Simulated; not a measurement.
# ThRh2, PBE: a self-consistent calculation at fixed positions

Program: an electronic-structure code (development build), plane waves with its own PAW datasets. The cell is a crystal's, with a point defect. It was generated, and needn't be a real material.

## Input

Lengths are in Å, energies in eV and positions fractional. Keys for the starting density, mixing and convergence are left out.

```yaml
crystal:
  lattice:
    - [4.25536, -0.008734, 0.085705]
    - [-0.008734, 4.238248, 0.08386]
    - [0.085705, 0.08386, 4.389983]
  atoms:
    - { symbol: Th, position: [0.995757, 0.001396, 0.981972] }
    - { symbol: Rh, position: [0.018618, 0.521703, 0.464688] }
    - { symbol: Rh, position: [0.540103, 0.520266, 0.960702] }
kpoints:
  mp_grid: { grid: [4, 4, 4], shift: [0.5, 0.5, 0.0] }
magnetization:
  spin_polarized: false
scf:
  occupations: { method: cold, width: 0.0236 }
  lower_state_search: "off"
hamiltonian:
  pseudopotentials: { kind: paw }
  xc: pbe
basis:
  ecutwfc: 420
```

## Result

- Free energy: -26040.1787 eV per cell, -8680.0596 eV per atom (its zero depends on the PAW datasets)
- Energy extrapolated to zero smearing: -26040.1786 eV per cell
- Valence electrons: 46
- k-points at the start of the run: 32
- Spin: not polarised

Electrons near each atom are the smooth valence density's integral over a sphere (radii in Å: Th 1.40, Rh 1.40). The spheres may overlap, only waves up to 11 Å⁻¹ are summed, and the values aren't ionic charges.

| Atom | Electrons |
|---|---|
| Th 1 | 8.56 |
| Rh 2 | 16.07 |
| Rh 3 | 16.14 |

Long-wave Fourier components of the smooth valence density, as its integral over the cell times exp(-iG·r), in electrons:

| h k l | d, Å | Re | Im |
|---|---|---|---|
| 0 0 1 | 4.385 | 6.58 | 1.07 |
| 1 0 0 | 4.253 | 6.79 | 2.00 |
| 0 1 0 | 4.236 | -20.1 | 3.51 |
| 1 0 1 | 3.115 | -17.9 | -0.50 |
| 0 1 1 | 3.108 | 4.05 | 0.07 |
| 1 -1 0 | 3.009 | 3.69 | -1.45 |
| 1 0 -1 | 2.994 | -15.6 | 8.37 |
| 1 1 0 | 2.993 | 3.30 | -1.21 |
| 0 1 -1 | 2.989 | 3.74 | -0.28 |
| 1 1 1 | 2.539 | 20.7 | -1.18 |
| 1 -1 1 | 2.482 | 19.8 | 3.58 |
| 1 -1 -1 | 2.481 | 19.4 | -5.19 |
| 1 1 -1 | 2.411 | 16.8 | -9.20 |
| 0 0 2 | 2.192 | 15.3 | 7.32 |

This state isn't known to be the ground state.
